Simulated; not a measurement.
# O4YClSb2, r2SCAN: a self-consistent calculation at fixed positions

Program: an electronic-structure code (development build), plane waves with its own PAW datasets. The cell is a known structure type with other elements put in, at an estimated volume. It was generated, and needn't be a real material.

## Input

Lengths are in Å, energies in eV and positions fractional. Keys for the starting density, mixing and convergence are left out.

```yaml
crystal:
  lattice:
    - [3.792725, 0.0, 0.0]
    - [0.0, 3.792725, 0.0]
    - [0.0, 0.0, 8.754412]
  atoms:
    - { symbol: O, position: [0.5, 0.0, 0.846] }
    - { symbol: O, position: [0.0, 0.5, 0.846] }
    - { symbol: O, position: [0.5, 0.0, 0.154] }
    - { symbol: O, position: [0.0, 0.5, 0.154] }
    - { symbol: "Y", position: [0.0, 0.0, 0.0] }
    - { symbol: Cl, position: [0.0, 0.0, 0.5] }
    - { symbol: Sb, position: [0.5, 0.5, 0.7193] }
    - { symbol: Sb, position: [0.5, 0.5, 0.2807] }
kpoints:
  mp_grid: { grid: [5, 5, 2], shift: [0.5, 0.5, 0.0] }
magnetization:
  spin_polarized: false
scf:
  occupations: { method: fermi_dirac }
  lower_state_search: "off"
hamiltonian:
  pseudopotentials: { kind: paw }
  xc: r2scan
basis:
  ecutwfc: 500
```

## Result

- Free energy: -20222.9360 eV per cell, -2527.8670 eV per atom (its zero depends on the PAW datasets)
- Energy extrapolated to zero smearing: -20222.9360 eV per cell
- Valence electrons: 72
- k-points at the start of the run: 12
- Spin: not polarised

Electrons near each atom are the smooth valence density's integral over a sphere (radii in Å: O 0.95, Y 1.40, Cl 1.28, Sb 1.40). The spheres may overlap, only waves up to 11 Å⁻¹ are summed, and the values aren't ionic charges.

| Atom | Electrons |
|---|---|
| O 1 | 5.75 |
| O 2 | 5.75 |
| O 3 | 5.75 |
| O 4 | 5.75 |
| Y 5 | 9.01 |
| Cl 6 | 6.20 |
| Sb 7 | 12.91 |
| Sb 8 | 12.91 |

Long-wave Fourier components of the smooth valence density, as the integral over the cell of the density times exp(-iG·r), in electrons:

| h k l | d, Å | Re | Im |
|---|---|---|---|
| 0 0 1 | 8.754 | 11.2 | 0.00 |
| 0 0 2 | 4.377 | -15.6 | 0.00 |
| 0 1 0 | 3.793 | -9.26 | 0.00 |
| 1 0 0 | 3.793 | -9.26 | 0.00 |
| 0 1 1 | 3.480 | 5.82 | 0.00 |
| 0 1 -1 | 3.480 | 5.82 | 0.00 |
| 1 0 1 | 3.480 | 5.82 | 0.00 |
| 1 0 -1 | 3.480 | 5.82 | 0.00 |
| 0 0 3 | 2.918 | -6.18 | 0.00 |
| 0 1 2 | 2.866 | 23.9 | 0.00 |
| 0 1 -2 | 2.866 | 23.9 | 0.00 |
| 1 0 2 | 2.866 | 23.9 | 0.00 |
| 1 0 -2 | 2.866 | 23.9 | 0.00 |
| 1 1 0 | 2.682 | 6.72 | 0.00 |

This state isn't known to be the ground state.
